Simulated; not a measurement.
# Si2Os2Sc, a composed functional: a self-consistent calculation at fixed positions

Program: an electronic-structure code (development build), plane waves with its own PAW datasets. The cell is a known structure type with other elements put in, then strained and with its atoms displaced. It was generated, and needn't be a real material.

## Input

Lengths are in Å, energies in eV and positions fractional. Keys for the starting density, mixing and convergence are left out.

```yaml
crystal:
  lattice:
    - [-0.004475, 3.928723, 0.023275]
    - [4.051664, -0.004475, -0.001469]
    - [2.025315, 1.934849, -4.855695]
  atoms:
    - { symbol: Si, position: [0.412204, 0.297549, 0.220368] }
    - { symbol: Si, position: [0.659272, 0.611345, 0.684045] }
    - { symbol: Os, position: [0.709433, 0.304102, 0.474101] }
    - { symbol: Os, position: [0.237362, 0.694381, 0.462639] }
    - { symbol: Sc, position: [0.01858, 0.988115, 0.039125] }
kpoints:
  mp_grid: { grid: [5, 5, 4], shift: [0.5, 0.5, 0.5] }
magnetization:
  spin_polarized: false
scf:
  occupations: { method: fermi_dirac, width: 0.0286 }
  lower_state_search: "off"
hamiltonian:
  pseudopotentials: { kind: paw }
  xc:
    exchange: { pbe: { weight: 1.0, kappa: 0.923, mu: 0.1973 } }
    correlation: pbe
basis:
  ecutwfc: 420
```

## Result

- Free energy: -26102.2703 eV per cell, -5220.4541 eV per atom (its zero depends on the PAW datasets)
- Energy extrapolated to zero smearing: -26102.2674 eV per cell
- Valence electrons: 51
- k-points at the start of the run: 50
- Spin: not polarised

Electrons near each atom are the smooth valence density's integral over a sphere (radii in Å: Si 1.40, Os 1.40, Sc 1.40). The spheres may overlap, only waves up to 11 Å⁻¹ are summed, and the values aren't ionic charges.

| Atom | Electrons |
|---|---|
| Si 1 | 4.46 |
| Si 2 | 5.15 |
| Os 3 | 15.76 |
| Os 4 | 15.65 |
| Sc 5 | 9.61 |

Long-wave Fourier components of the smooth valence density, as its integral over the cell times exp(-iG·r), in electrons:

| h k l | d, Å | Re | Im |
|---|---|---|---|
| 0 0 1 | 4.866 | -17.3 | -7.35 |
| 0 1 1 | 3.741 | 13.1 | -1.18 |
| 0 1 0 | 3.740 | -1.97 | -0.03 |
| 1 0 0 | 3.658 | 3.00 | -0.62 |
| 1 0 1 | 3.628 | 5.77 | -2.41 |
| 1 -1 0 | 2.824 | -7.91 | -4.77 |
| 1 1 1 | 2.817 | -7.87 | -6.97 |
| 0 1 2 | 2.533 | -0.16 | -3.83 |
| 0 1 -1 | 2.532 | 10.7 | 0.81 |
| 1 0 -1 | 2.516 | 7.94 | 0.11 |
| 1 0 2 | 2.487 | 4.99 | -2.82 |
| 1 -1 -1 | 2.452 | 17.9 | -0.10 |
| 1 1 0 | 2.446 | 18.5 | 2.10 |
| 0 0 2 | 2.433 | 16.6 | 2.38 |

This state isn't known to be the ground state.
